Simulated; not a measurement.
# Co2Na2F6, PBEsol +U: a self-consistent calculation at fixed positions

Program: an electronic-structure code (development build), plane waves with its own PAW datasets. The cell is a known structure type with other elements put in, at an estimated volume. It was generated, and needn't be a real material.

## Input

Lengths are in Å, energies in eV and positions fractional. Keys for the starting density, mixing and convergence are left out.

```yaml
crystal:
  lattice:
    - [3.03688872, 0.0, 0.0]
    - [1.51844436, -5.03912699, 0.0]
    - [0.0, 0.0, -7.41207912]
  atoms:
    - { symbol: Co, position: [0.0, 0.0, 0.0], spin: 3.0 }
    - { symbol: Co, position: [0.0, 0.0, 0.5], spin: -3.0 }
    - { symbol: Na, position: [0.254, 0.492, 0.75] }
    - { symbol: Na, position: [0.746, 0.508, 0.25] }
    - { symbol: F, position: [0.9276, 0.1448, 0.75] }
    - { symbol: F, position: [0.0724, 0.8552, 0.25] }
    - { symbol: F, position: [0.6273, 0.7454, 0.9424] }
    - { symbol: F, position: [0.3727, 0.2546, 0.4424] }
    - { symbol: F, position: [0.3727, 0.2546, 0.0576] }
    - { symbol: F, position: [0.6273, 0.7454, 0.5576] }
kpoints:
  mp_grid: { grid: [6, 4, 3], shift: [0.5, 0.5, 0.0] }
magnetization:
  spin_polarized: true
scf:
  occupations: { method: gaussian, width: 0.2 }
hamiltonian:
  pseudopotentials: { kind: paw }
  xc: pbesol
  hubbard:
    projectors: all-electron-ortho-atomic
    sites: [{ species: Co, l: d, u_eff: 4.88 }]
    double_counting: amf
basis:
  ecutwfc: 420
```

## Result

- Free energy: -17950.4551 eV per cell, -1795.0455 eV per atom (its zero depends on the PAW datasets)
- Energy extrapolated to zero smearing: -17950.4551 eV per cell
- Valence electrons: 94
- k-points at the start of the run: 36
- Spin: collinear
- Total spin moment of the cell: about 0.0 μB

Electrons near each atom are the smooth valence density's integral over a sphere (radii in Å: Co 1.39, Na 1.40, F 0.96). The spheres may overlap, only waves up to 11 Å⁻¹ are summed, and the values aren't ionic charges. The spin moments are the program's own, from other spheres that don't overlap.

| Atom | Electrons | Spin moment, μB |
|---|---|---|
| Co 1 | 16.68 | 0.85 |
| Co 2 | 16.68 | -0.85 |
| Na 3 | 8.35 | 0.00 |
| Na 4 | 8.35 | 0.00 |
| F 5 | 6.74 | 0.00 |
| F 6 | 6.74 | 0.00 |
| F 7 | 6.72 | 0.03 |
| F 8 | 6.72 | -0.03 |
| F 9 | 6.72 | 0.03 |
| F 10 | 6.72 | -0.03 |

Long-wave Fourier components of the smooth valence density, as its integral over the cell times exp(-iG·r), in electrons:

| h k l | d, Å | Re | Im |
|---|---|---|---|
| 0 1 0 | 5.039 | 21.3 | 0.00 |
| 0 1 1 | 4.167 | 1.78 | 0.00 |
| 0 1 -1 | 4.167 | -1.78 | 0.00 |
| 0 0 2 | 3.706 | 18.7 | 0.00 |
| 0 1 2 | 2.986 | 30.8 | 0.00 |
| 0 1 -2 | 2.986 | 30.8 | 0.00 |
| 1 0 0 | 2.908 | 18.7 | 0.00 |
| 1 1 0 | 2.908 | 18.7 | 0.00 |
| 1 0 1 | 2.707 | 2.96 | 0.00 |
| 1 0 -1 | 2.707 | -2.94 | 0.00 |
| 1 1 1 | 2.707 | -2.96 | 0.00 |
| 1 1 -1 | 2.707 | 2.94 | 0.00 |
| 0 2 0 | 2.520 | 12.7 | 0.00 |
| 0 2 1 | 2.385 | 8.29 | 0.00 |

This state isn't known to be the ground state.
